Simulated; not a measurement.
# O6Br2Ni2Sr4, a composed functional: a self-consistent calculation at fixed positions

Program: an electronic-structure code (development build), plane waves with its own PAW datasets. The cell is a known structure type with other elements put in, at an estimated volume. It was generated, and needn't be a real material.

## Input

Lengths are in Å, energies in eV and positions fractional. Keys for the starting density, mixing and convergence are left out.

```yaml
crystal:
  lattice:
    - [3.88095, 0.0, 0.0]
    - [0.0, 3.88095, 0.0]
    - [0.0, 0.0, 14.959829]
  atoms:
    - { symbol: O, position: [0.75, 0.25, 0.21771] }
    - { symbol: O, position: [0.25, 0.75, 0.21771] }
    - { symbol: O, position: [0.25, 0.75, 0.78229] }
    - { symbol: O, position: [0.75, 0.25, 0.78229] }
    - { symbol: Br, position: [0.75, 0.75, 0.4158] }
    - { symbol: Br, position: [0.25, 0.25, 0.5842] }
    - { symbol: Ni, position: [0.75, 0.75, 0.19566] }
    - { symbol: Ni, position: [0.25, 0.25, 0.80434] }
    - { symbol: Sr, position: [0.25, 0.25, 0.3252] }
    - { symbol: Sr, position: [0.75, 0.75, 0.6748] }
    - { symbol: O, position: [0.75, 0.75, 0.0707] }
    - { symbol: O, position: [0.25, 0.25, 0.9293] }
    - { symbol: Sr, position: [0.25, 0.25, 0.091] }
    - { symbol: Sr, position: [0.75, 0.75, 0.909] }
kpoints:
  mp_grid: { grid: [5, 5, 2], shift: [0.5, 0.5, 0.0] }
magnetization:
  spin_polarized: false
scf:
  occupations: { method: fermi_dirac, width: 0.0418 }
  lower_state_search: "off"
hamiltonian:
  pseudopotentials: { kind: paw }
  xc: { exchange: { pbe: 0.75, b88: 0.25 }, correlation: pbe }
basis:
  ecutwfc: 420
```

## Result

- Free energy: -34864.4160 eV per cell, -2490.3154 eV per atom (its zero depends on the PAW datasets)
- Energy extrapolated to zero smearing: -34864.3750 eV per cell
- Valence electrons: 126
- k-points at the start of the run: 12
- Spin: not polarised

Electrons near each atom are the smooth valence density's integral over a sphere (radii in Å: O 0.95, Br 1.40, Ni 1.38, Sr 1.40). The spheres may overlap, only waves up to 11 Å⁻¹ are summed, and the values aren't ionic charges.

| Atom | Electrons |
|---|---|
| O 1 | 5.65 |
| O 2 | 5.65 |
| O 3 | 5.65 |
| O 4 | 5.65 |
| Br 5 | 6.16 |
| Br 6 | 6.16 |
| Ni 7 | 18.22 |
| Ni 8 | 18.22 |
| Sr 9 | 8.14 |
| Sr 10 | 8.14 |
| O 11 | 5.62 |
| O 12 | 5.62 |
| Sr 13 | 8.11 |
| Sr 14 | 8.11 |

Long-wave Fourier components of the smooth valence density, as its integral over the cell times exp(-iG·r), in electrons:

| h k l | d, Å | Re | Im |
|---|---|---|---|
| 0 0 1 | 14.960 | 23.1 | 0.00 |
| 0 0 2 | 7.480 | -37.2 | 0.00 |
| 0 0 3 | 4.987 | -24.9 | 0.00 |
| 0 1 1 | 3.757 | 19.3 | 0.00 |
| 0 1 -1 | 3.757 | -19.3 | 0.00 |
| 1 0 1 | 3.757 | 19.3 | 0.00 |
| 1 0 -1 | 3.757 | -19.3 | 0.00 |
| 0 0 4 | 3.740 | 2.29 | 0.00 |
| 0 1 2 | 3.445 | 18.1 | 0.00 |
| 0 1 -2 | 3.445 | -18.1 | 0.00 |
| 1 0 2 | 3.445 | 18.1 | 0.00 |
| 1 0 -2 | 3.445 | -18.1 | 0.00 |
| 0 1 3 | 3.063 | -7.00 | 0.00 |
| 0 1 -3 | 3.063 | 7.00 | 0.00 |

This state isn't known to be the ground state.
